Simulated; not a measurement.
# O4TbBi2I, PBE: a self-consistent calculation at fixed positions

Program: an electronic-structure code (development build), plane waves with its own PAW datasets. The cell is strained, with displaced atoms. It was generated, and needn't be a real material.

## Input

Lengths are in Å, energies in eV and positions fractional. Keys for the starting density, mixing and convergence are left out.

```yaml
crystal:
  lattice:
    - [3.838491, -0.019843, 0.026207]
    - [-0.019843, 3.867305, -0.026962]
    - [0.064107, -0.065954, 9.377124]
  atoms:
    - { symbol: O, position: [0.47983, 0.9865, 0.854402] }
    - { symbol: O, position: [0.954481, 0.483705, 0.85433] }
    - { symbol: O, position: [0.537235, 0.004068, 0.155793] }
    - { symbol: O, position: [0.974999, 0.510546, 0.154473] }
    - { symbol: Tb, position: [0.009131, 0.018182, 0.995619] }
    - { symbol: Bi, position: [0.49679, 0.490226, 0.730011] }
    - { symbol: Bi, position: [0.482804, 0.474168, 0.254234] }
    - { symbol: I, position: [0.030168, 0.982455, 0.494942] }
kpoints:
  mp_grid: { grid: [5, 5, 2], shift: [0.5, 0.5, 0.0] }
magnetization:
  spin_polarized: false
scf:
  occupations: { method: fermi_dirac }
  lower_state_search: "off"
hamiltonian:
  pseudopotentials: { kind: paw }
  xc: pbe
basis:
  ecutwfc: 420
```

## Result

- Free energy: -44517.8070 eV per cell, -5564.7259 eV per atom (its zero depends on the PAW datasets)
- Energy extrapolated to zero smearing: -44517.4548 eV per cell
- Valence electrons: 90
- k-points at the start of the run: 26
- Spin: not polarised

Electrons near each atom are the smooth valence density's integral over a sphere (radii in Å: O 0.95, Tb 1.40, Bi 1.40, I 1.40). The spheres may overlap, only waves up to 11 Å⁻¹ are summed, and the values aren't ionic charges.

| Atom | Electrons |
|---|---|
| O 1 | 5.70 |
| O 2 | 5.71 |
| O 3 | 5.75 |
| O 4 | 5.74 |
| Tb 5 | 16.95 |
| Bi 6 | 12.76 |
| Bi 7 | 12.99 |
| I 8 | 15.15 |

Long-wave Fourier components of the smooth valence density, as its integral over the cell times exp(-iG·r), in electrons:

| h k l | d, Å | Re | Im |
|---|---|---|---|
| 0 0 1 | 9.376 | 13.4 | -0.55 |
| 0 0 2 | 4.688 | -0.04 | -0.04 |
| 0 1 0 | 3.867 | 6.44 | -2.26 |
| 1 0 0 | 3.838 | 6.16 | -1.55 |
| 0 1 -1 | 3.592 | 3.59 | -2.56 |
| 1 0 1 | 3.569 | 3.34 | 2.95 |
| 0 1 1 | 3.557 | 2.42 | -2.62 |
| 1 0 -1 | 3.535 | 3.05 | 3.18 |
| 0 0 3 | 3.125 | -12.4 | 2.17 |
| 0 1 -2 | 3.004 | 36.7 | -1.33 |
| 1 0 2 | 2.990 | 38.0 | 0.16 |
| 0 1 2 | 2.963 | 36.6 | 4.20 |
| 1 0 -2 | 2.950 | 35.3 | -4.82 |
| 1 -1 0 | 2.738 | 17.1 | -3.79 |

This state isn't known to be the ground state.
